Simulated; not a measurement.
# Hg2Cr2O6, a composed functional: a self-consistent calculation at fixed positions

Program: an electronic-structure code (development build), plane waves with its own PAW datasets. The cell is a known structure type with other elements put in, at an estimated volume. It was generated, and needn't be a real material.

## Input

Lengths are in Å, energies in eV and positions fractional. Keys for the starting density, mixing and convergence are left out.

```yaml
crystal:
  lattice:
    - [2.77574809, 4.80772675, 0.0]
    - [-2.77574809, 4.80772675, 0.0]
    - [0.0, -3.20514778, 4.60724849]
  atoms:
    - { symbol: Hg, position: [0.0, 0.0, 0.0] }
    - { symbol: Hg, position: [0.5, 0.5, 0.5] }
    - { symbol: Cr, position: [0.22236, 0.22236, 0.66708] }
    - { symbol: Cr, position: [0.72236, 0.72236, 0.16708] }
    - { symbol: O, position: [0.40324, 0.52224, 0.86302] }
    - { symbol: O, position: [0.93754, 0.40324, 0.86302] }
    - { symbol: O, position: [0.52224, 0.93754, 0.86302] }
    - { symbol: O, position: [0.43754, 0.02224, 0.36302] }
    - { symbol: O, position: [0.02224, 0.90324, 0.36302] }
    - { symbol: O, position: [0.90324, 0.43754, 0.36302] }
kpoints:
  mp_grid: { grid: [4, 4, 4], shift: [0.0, 0.0, 0.0] }
magnetization:
  spin_polarized: false
scf:
  occupations: { method: gaussian, width: 0.0485 }
  lower_state_search: "off"
hamiltonian:
  pseudopotentials: { kind: paw }
  xc: { exchange: { slater: 0.69, b88: 0.31 }, correlation: pbe }
basis:
  ecutwfc: 420
```

## Result

- Free energy: -37086.8977 eV per cell, -3708.6898 eV per atom (its zero depends on the PAW datasets)
- Energy extrapolated to zero smearing: -37086.8891 eV per cell
- Valence electrons: 104
- k-points at the start of the run: 13
- Spin: not polarised

Electrons near each atom are the smooth valence density's integral over a sphere (radii in Å: Hg 1.40, Cr 1.40, O 0.95). The spheres may overlap, only waves up to 11 Å⁻¹ are summed, and the values aren't ionic charges.

| Atom | Electrons |
|---|---|
| Hg 1 | 18.45 |
| Hg 2 | 18.45 |
| Cr 3 | 13.88 |
| Cr 4 | 13.88 |
| O 5 | 5.53 |
| O 6 | 5.53 |
| O 7 | 5.53 |
| O 8 | 5.53 |
| O 9 | 5.53 |
| O 10 | 5.53 |

Long-wave Fourier components of the smooth valence density, as its integral over the cell times exp(-iG·r), in electrons:

| h k l | d, Å | Re | Im |
|---|---|---|---|
| 0 1 -1 | 3.947 | 3.59 | 13.7 |
| 1 0 -1 | 3.947 | 3.59 | 13.7 |
| 1 1 0 | 3.947 | 3.59 | -13.7 |
| 0 1 1 | 2.806 | 32.5 | 5.26 |
| 1 0 1 | 2.806 | 32.5 | 5.26 |
| 1 1 -2 | 2.806 | 32.5 | -5.26 |
| 1 2 -1 | 2.776 | 31.5 | 0.00 |
| 1 -1 0 | 2.776 | 31.5 | 0.00 |
| 2 1 -1 | 2.776 | 31.5 | 0.00 |
| 1 2 0 | 2.378 | -7.70 | 6.58 |
| 1 2 -2 | 2.378 | 7.70 | 6.58 |
| 1 -1 1 | 2.378 | -7.70 | 6.58 |
| 1 -1 -1 | 2.378 | 7.70 | 6.58 |
| 2 1 0 | 2.378 | 7.70 | -6.58 |

This state isn't known to be the ground state.
